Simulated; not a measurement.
# N, r2SCAN: a self-consistent calculation at fixed positions

Program: an electronic-structure code (development build), plane waves with its own PAW datasets. The system is an isolated atom, molecule or cluster in a periodic box.

## Input

Lengths are in Å, energies in eV and positions fractional. Keys for the starting density, mixing and convergence are left out.

```yaml
crystal:
  lattice:
    - [7.732976, 0.0, 0.0]
    - [0.0, 7.732976, 0.0]
    - [0.0, 0.0, 7.732976]
  atoms:
    - { symbol: "N", position: [0.5, 0.5, 0.5], spin: 2.0 }
kpoints:
  mp_grid: { grid: [1, 1, 1], shift: [0.0, 0.0, 0.0] }
magnetization:
  spin_polarized: true
scf:
  occupations: { method: fermi_dirac }
hamiltonian:
  pseudopotentials: { kind: paw }
  xc: r2scan
basis:
  ecutwfc: 500
total_charge: -1
```

## Result

- Free energy: -382.2454 eV per cell, -382.2454 eV per atom (its zero depends on the PAW datasets)
- Energy extrapolated to zero smearing: -382.1743 eV per cell
- Valence electrons: 6
- k-points at the start of the run: 1 (the crystal's symmetry wasn't imposed)
- Spin: collinear
- Total spin moment of the cell: about 2.8 μB

Electrons near each atom are the smooth valence density's integral over a sphere (radii in Å: N 1.02). The spheres may overlap, only waves up to 11 Å⁻¹ are summed, and the values aren't ionic charges. The spin moments are the program's own, from other spheres that don't overlap.

| Atom | Electrons | Spin moment, μB |
|---|---|---|
| N 1 | 4.20 | 2.54 |

Long-wave Fourier components of the smooth valence density, as its integral over the cell times exp(-iG·r), in electrons:

| h k l | d, Å | Re | Im |
|---|---|---|---|
| 0 0 1 | 7.733 | -5.00 | 0.00 |
| 0 1 0 | 7.733 | -5.00 | 0.00 |
| 1 0 0 | 7.733 | -5.00 | 0.00 |
| 0 1 1 | 5.468 | 4.58 | 0.00 |
| 0 1 -1 | 5.468 | 4.70 | 0.00 |
| 1 0 1 | 5.468 | 4.70 | 0.00 |
| 1 0 -1 | 5.468 | 4.58 | 0.00 |
| 1 1 0 | 5.468 | 4.70 | 0.00 |
| 1 -1 0 | 5.468 | 4.58 | 0.00 |
| 1 1 1 | 4.465 | -4.32 | 0.00 |
| 1 1 -1 | 4.465 | -4.32 | 0.00 |
| 1 -1 1 | 4.465 | -4.32 | 0.00 |
| 1 -1 -1 | 4.465 | -4.13 | 0.00 |
| 0 0 2 | 3.866 | 3.95 | 0.00 |

This state isn't known to be the ground state.
